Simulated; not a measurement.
# Ta4C2, PBE: a self-consistent calculation at fixed positions

Program: an electronic-structure code (development build), plane waves with its own PAW datasets. The cell is strained, with displaced atoms. It was generated, and needn't be a real material.

## Input

Lengths are in Å, energies in eV and positions fractional. Keys for the starting density, mixing and convergence are left out.

```yaml
crystal:
  lattice:
    - [4.746379, 2.757545, 0.002426]
    - [-1.58247, 2.75814, 0.019601]
    - [3.150748, 0.027853, 5.088605]
  atoms:
    - { symbol: Ta, position: [0.013497, 0.606999, 0.220756] }
    - { symbol: Ta, position: [0.535876, 0.132938, 0.275219] }
    - { symbol: Ta, position: [0.482677, 0.88672, 0.762443] }
    - { symbol: Ta, position: [0.933353, 0.451648, 0.752496] }
    - { symbol: C, position: [0.021571, 0.99214, 0.957763] }
    - { symbol: C, position: [0.481893, 0.563056, 0.019088] }
kpoints:
  mp_grid: { grid: [4, 6, 4], shift: [0.0, 0.0, 0.0] }
magnetization:
  spin_polarized: false
scf:
  occupations: { method: fermi_dirac }
  lower_state_search: "off"
hamiltonian:
  pseudopotentials: { kind: paw }
  xc: pbe
basis:
  ecutwfc: 420
```

## Result

- Free energy: -40232.9348 eV per cell, -6705.4891 eV per atom (its zero depends on the PAW datasets)
- Energy extrapolated to zero smearing: -40232.8994 eV per cell
- Valence electrons: 60
- k-points at the start of the run: 52
- Spin: not polarised

Electrons near each atom are the smooth valence density's integral over a sphere (radii in Å: Ta 1.40, C 1.06). The spheres may overlap, only waves up to 11 Å⁻¹ are summed, and the values aren't ionic charges.

| Atom | Electrons |
|---|---|
| Ta 1 | 11.33 |
| Ta 2 | 11.18 |
| Ta 3 | 11.42 |
| Ta 4 | 11.41 |
| C 5 | 4.09 |
| C 6 | 4.06 |

Long-wave Fourier components of the smooth valence density, as its integral over the cell times exp(-iG·r), in electrons:

| h k l | d, Å | Re | Im |
|---|---|---|---|
| 0 0 1 | 5.097 | 7.63 | 0.76 |
| 1 0 1 | 4.835 | 1.07 | -1.02 |
| 1 0 0 | 4.831 | -0.57 | 3.47 |
| 0 1 0 | 3.046 | -1.91 | 2.71 |
| 0 1 -1 | 3.025 | 1.83 | 2.60 |
| 1 0 2 | 2.890 | -0.36 | -6.48 |
| 1 0 -1 | 2.888 | 2.62 | -1.17 |
| 1 1 0 | 2.758 | -11.4 | 0.14 |
| 1 -1 1 | 2.745 | -5.57 | 0.08 |
| 2 0 1 | 2.745 | -3.99 | -0.61 |
| 0 0 2 | 2.549 | -16.6 | 1.29 |
| 1 1 1 | 2.437 | 17.1 | -1.95 |
| 1 -1 0 | 2.427 | -13.5 | -2.72 |
| 2 0 2 | 2.417 | -12.8 | -0.94 |

This state isn't known to be the ground state.
